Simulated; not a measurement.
# Ba4Sb8O24S, r2SCAN: a self-consistent calculation at fixed positions

Program: an electronic-structure code (development build), plane waves with its own PAW datasets. The cell is a crystal's, with a point defect. It was generated, and needn't be a real material.

## Input

Lengths are in Å, energies in eV and positions fractional. Keys for the starting density, mixing and convergence are left out.

```yaml
crystal:
  lattice:
    - [2.730628, 4.770293, -5.996216]
    - [-5.527066, 9.577879, -0.000561]
    - [2.744275, 4.777469, 6.00822]
  atoms:
    - { symbol: Ba, position: [0.997747, 0.007534, 0.003023] }
    - { symbol: Ba, position: [0.022955, 0.485439, 0.987241] }
    - { symbol: Ba, position: [0.512867, 0.993621, 0.500254] }
    - { symbol: Ba, position: [0.495972, 0.49797, 0.462097] }
    - { symbol: Sb, position: [0.409329, 0.167547, 0.916442] }
    - { symbol: Sb, position: [0.41794, 0.676465, 0.899417] }
    - { symbol: Sb, position: [0.935847, 0.156894, 0.417013] }
    - { symbol: Sb, position: [0.938471, 0.657605, 0.386605] }
    - { symbol: Sb, position: [0.070164, 0.364263, 0.54921] }
    - { symbol: Sb, position: [0.082737, 0.836546, 0.599435] }
    - { symbol: Sb, position: [0.584362, 0.33631, 0.099656] }
    - { symbol: Sb, position: [0.593251, 0.848456, 0.07299] }
    - { symbol: O, position: [0.022488, 0.289085, 0.366099] }
    - { symbol: O, position: [0.044659, 0.780601, 0.388836] }
    - { symbol: O, position: [0.511536, 0.327207, 0.824432] }
    - { symbol: O, position: [0.548893, 0.825475, 0.846246] }
    - { symbol: O, position: [0.364362, 0.186662, 0.66556] }
    - { symbol: O, position: [0.367657, 0.714669, 0.641886] }
    - { symbol: O, position: [0.831653, 0.192385, 0.138691] }
    - { symbol: O, position: [0.861501, 0.707133, 0.16274] }
    - { symbol: O, position: [0.141944, 0.04325, 0.458737] }
    - { symbol: O, position: [0.149649, 0.494156, 0.456754] }
    - { symbol: O, position: [0.61464, 0.006144, 0.971105] }
    - { symbol: O, position: [0.627451, 0.520519, 0.961027] }
    - { symbol: O, position: [0.152648, 0.317368, 0.832465] }
    - { symbol: O, position: [0.14612, 0.831422, 0.817897] }
    - { symbol: O, position: [0.664145, 0.295865, 0.358228] }
    - { symbol: O, position: [0.639914, 0.815494, 0.324689] }
    - { symbol: O, position: [0.472931, 0.20259, 0.13091] }
    - { symbol: O, position: [0.473111, 0.685276, 0.149949] }
    - { symbol: O, position: [0.939404, 0.204881, 0.655327] }
    - { symbol: O, position: [0.976569, 0.699828, 0.645019] }
    - { symbol: O, position: [0.352052, 0.009299, 0.049713] }
    - { symbol: O, position: [0.341979, 0.50434, 0.001335] }
    - { symbol: O, position: [0.832981, 0.975616, 0.537138] }
    - { symbol: O, position: [0.854992, 0.48819, 0.532491] }
    - { symbol: S, position: [0.773475, 0.835669, 0.916353] }
kpoints:
  mp_grid: { grid: [3, 2, 3], shift: [0.0, 0.5, 0.0] }
magnetization:
  spin_polarized: false
scf:
  occupations: { method: methfessel_paxton, width: 0.0124 }
  lower_state_search: "off"
hamiltonian:
  pseudopotentials: { kind: paw }
  xc: r2scan
basis:
  ecutwfc: 500
```

## Result

- Free energy: -90388.2850 eV per cell, -2442.9266 eV per atom (its zero depends on the PAW datasets)
- Energy extrapolated to zero smearing: -90388.2850 eV per cell
- Valence electrons: 310
- k-points at the start of the run: 9
- Spin: not polarised

Electrons near each atom are the smooth valence density's integral over a sphere (radii in Å: Ba 1.40, Sb 1.40, O 0.95, S 1.32). The spheres may overlap, only waves up to 11 Å⁻¹ are summed, and the values aren't ionic charges.

| Atom | Electrons |
|---|---|
| Ba 1 | 7.29 |
| Ba 2 | 7.30 |
| Ba 3 | 7.31 |
| Ba 4 | 7.29 |
| Sb 5 | 13.99 |
| Sb 6 | 13.64 |
| Sb 7 | 14.58 |
| Sb 8 | 14.38 |
| Sb 9 | 14.25 |
| Sb 10 | 13.95 |
| Sb 11 | 13.52 |
| Sb 12 | 14.72 |
| O 13 | 5.92 |
| O 14 | 5.85 |
| O 15 | 5.60 |
| O 16 | 5.78 |
| O 17 | 5.66 |
| O 18 | 5.67 |
| O 19 | 5.68 |
| O 20 | 6.02 |
| O 21 | 5.95 |
| O 22 | 6.01 |
| O 23 | 6.10 |
| O 24 | 5.80 |
| O 25 | 5.70 |
| O 26 | 5.83 |
| O 27 | 5.71 |
| O 28 | 5.68 |
| O 29 | 5.81 |
| O 30 | 5.63 |
| O 31 | 5.58 |
| O 32 | 5.72 |
| O 33 | 5.77 |
| O 34 | 5.70 |
| O 35 | 5.67 |
| O 36 | 5.82 |
| S 37 | 5.97 |

Long-wave Fourier components of the smooth valence density, as its integral over the cell times exp(-iG·r), in electrons:

| h k l | d, Å | Re | Im |
|---|---|---|---|
| 0 1 0 | 9.559 | 3.88 | 3.59 |
| 0 1 1 | 7.484 | 0.59 | 8.24 |
| 1 1 0 | 7.475 | -8.41 | 6.89 |
| 0 0 1 | 7.466 | 2.03 | 2.18 |
| 1 0 0 | 7.447 | 0.53 | 3.58 |
| 1 0 -1 | 6.002 | -123 | 6.98 |
| 1 1 1 | 5.503 | -7.56 | 4.36 |
| 1 1 -1 | 5.086 | -4.70 | 2.84 |
| 1 -1 -1 | 5.080 | 9.67 | -0.80 |
| 1 2 0 | 5.022 | -9.02 | -5.51 |
| 0 2 1 | 5.022 | -10.5 | 0.01 |
| 0 1 -1 | 5.005 | 11.1 | -0.20 |
| 1 -1 0 | 4.997 | -0.28 | 5.65 |
| 1 2 1 | 4.781 | -50.9 | 2.04 |

This state isn't known to be the ground state.
